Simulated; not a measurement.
# Fe4C4O12, PBE +U: a self-consistent calculation at fixed positions

Program: an electronic-structure code (development build), plane waves with its own PAW datasets. The cell matches entry 5000036 of the Crystallography Open Database, at 1.010 times its volume per atom.

## Input

Lengths are in Å, energies in eV and positions fractional. Keys for the starting density, mixing and convergence are left out.

```yaml
crystal:
  lattice:
    - [2.3534555, 1.35876991, 5.1432604]
    - [-4.706911, 2.71753982, 10.28652079]
    - [0.0, -2.71753982, 5.1432604]
  atoms:
    - { symbol: Fe, position: [0.0, 0.0, 0.0], spin: 4.0 }
    - { symbol: Fe, position: [0.0, 0.5, 0.0], spin: 4.0 }
    - { symbol: Fe, position: [0.5, 0.25, 0.5], spin: -4.0 }
    - { symbol: Fe, position: [0.5, 0.75, 0.5], spin: -4.0 }
    - { symbol: C, position: [0.25, 0.125, 0.25] }
    - { symbol: C, position: [0.25, 0.625, 0.25] }
    - { symbol: C, position: [0.75, 0.375, 0.75] }
    - { symbol: C, position: [0.75, 0.875, 0.75] }
    - { symbol: O, position: [0.52427, 0.487865, 0.25] }
    - { symbol: O, position: [0.52427, 0.987865, 0.25] }
    - { symbol: O, position: [0.25, 0.262135, 0.97573] }
    - { symbol: O, position: [0.25, 0.762135, 0.97573] }
    - { symbol: O, position: [0.97573, 0.125, 0.52427] }
    - { symbol: O, position: [0.97573, 0.625, 0.52427] }
    - { symbol: O, position: [0.47573, 0.012135, 0.75] }
    - { symbol: O, position: [0.47573, 0.512135, 0.75] }
    - { symbol: O, position: [0.75, 0.237865, 0.02427] }
    - { symbol: O, position: [0.75, 0.737865, 0.02427] }
    - { symbol: O, position: [0.02427, 0.375, 0.47573] }
    - { symbol: O, position: [0.02427, 0.875, 0.47573] }
kpoints:
  mp_grid: { grid: [5, 3, 5], shift: [0.0, 0.0, 0.0] }
magnetization:
  spin_polarized: true
scf:
  occupations: { method: methfessel_paxton, width: 0.1549 }
hamiltonian:
  pseudopotentials: { kind: paw }
  xc: pbe
  hubbard:
    projectors: all-electron-ortho-atomic
    sites: [{ species: Fe, l: d, u_eff: 4.71 }]
basis:
  ecutwfc: 420
```

## Result

- Free energy: -25725.8926 eV per cell, -1286.2946 eV per atom (its zero depends on the PAW datasets)
- Energy extrapolated to zero smearing: -25725.8926 eV per cell
- Valence electrons: 152
- k-points at the start of the run: 38
- Spin: collinear
- Total spin moment of the cell: about 0.0 μB

Electrons near each atom are the smooth valence density's integral over a sphere (radii in Å: Fe 1.40, C 1.06, O 0.95). The spheres may overlap, only waves up to 11 Å⁻¹ are summed, and the values aren't ionic charges. The spin moments are the program's own, from other spheres that don't overlap.

| Atom | Electrons | Spin moment, μB |
|---|---|---|
| Fe 1 | 15.22 | 3.49 |
| Fe 2 | 15.22 | 3.49 |
| Fe 3 | 15.22 | -3.49 |
| Fe 4 | 15.22 | -3.49 |
| C 5 | 5.91 | 0.00 |
| C 6 | 5.91 | 0.00 |
| C 7 | 5.91 | 0.00 |
| C 8 | 5.91 | 0.00 |
| O 9 | 5.98 | 0.00 |
| O 10 | 5.98 | 0.00 |
| O 11 | 5.98 | 0.00 |
| O 12 | 5.98 | 0.00 |
| O 13 | 5.98 | 0.00 |
| O 14 | 5.98 | 0.00 |
| O 15 | 5.98 | 0.00 |
| O 16 | 5.98 | 0.00 |
| O 17 | 5.98 | 0.00 |
| O 18 | 5.98 | 0.00 |
| O 19 | 5.98 | 0.00 |
| O 20 | 5.98 | 0.00 |

Long-wave Fourier components of the smooth valence density, as its integral over the cell times exp(-iG·r), in electrons:

| h k l | d, Å | Re | Im |
|---|---|---|---|
| 1 2 0 | 3.604 | 26.1 | 0.00 |
| 1 0 1 | 3.604 | 25.9 | 0.00 |
| 0 2 1 | 3.604 | 26.1 | 0.00 |
| 1 2 2 | 2.802 | 62.6 | 0.00 |
| 2 2 1 | 2.802 | 62.6 | 0.00 |
| 1 4 1 | 2.802 | 62.9 | 0.00 |
| 2 4 2 | 2.572 | -13.3 | 0.00 |
| 2 4 1 | 2.460 | 0.28 | 0.00 |
| 1 4 2 | 2.460 | -0.28 | 0.00 |
| 0 2 -1 | 2.353 | 25.8 | 0.00 |
| 1 0 -1 | 2.353 | 25.8 | 0.00 |
| 1 -2 0 | 2.353 | 25.8 | 0.00 |
| 1 0 2 | 2.140 | 30.1 | 0.00 |
| 2 2 0 | 2.140 | 30.4 | 0.00 |

This state isn't known to be the ground state.
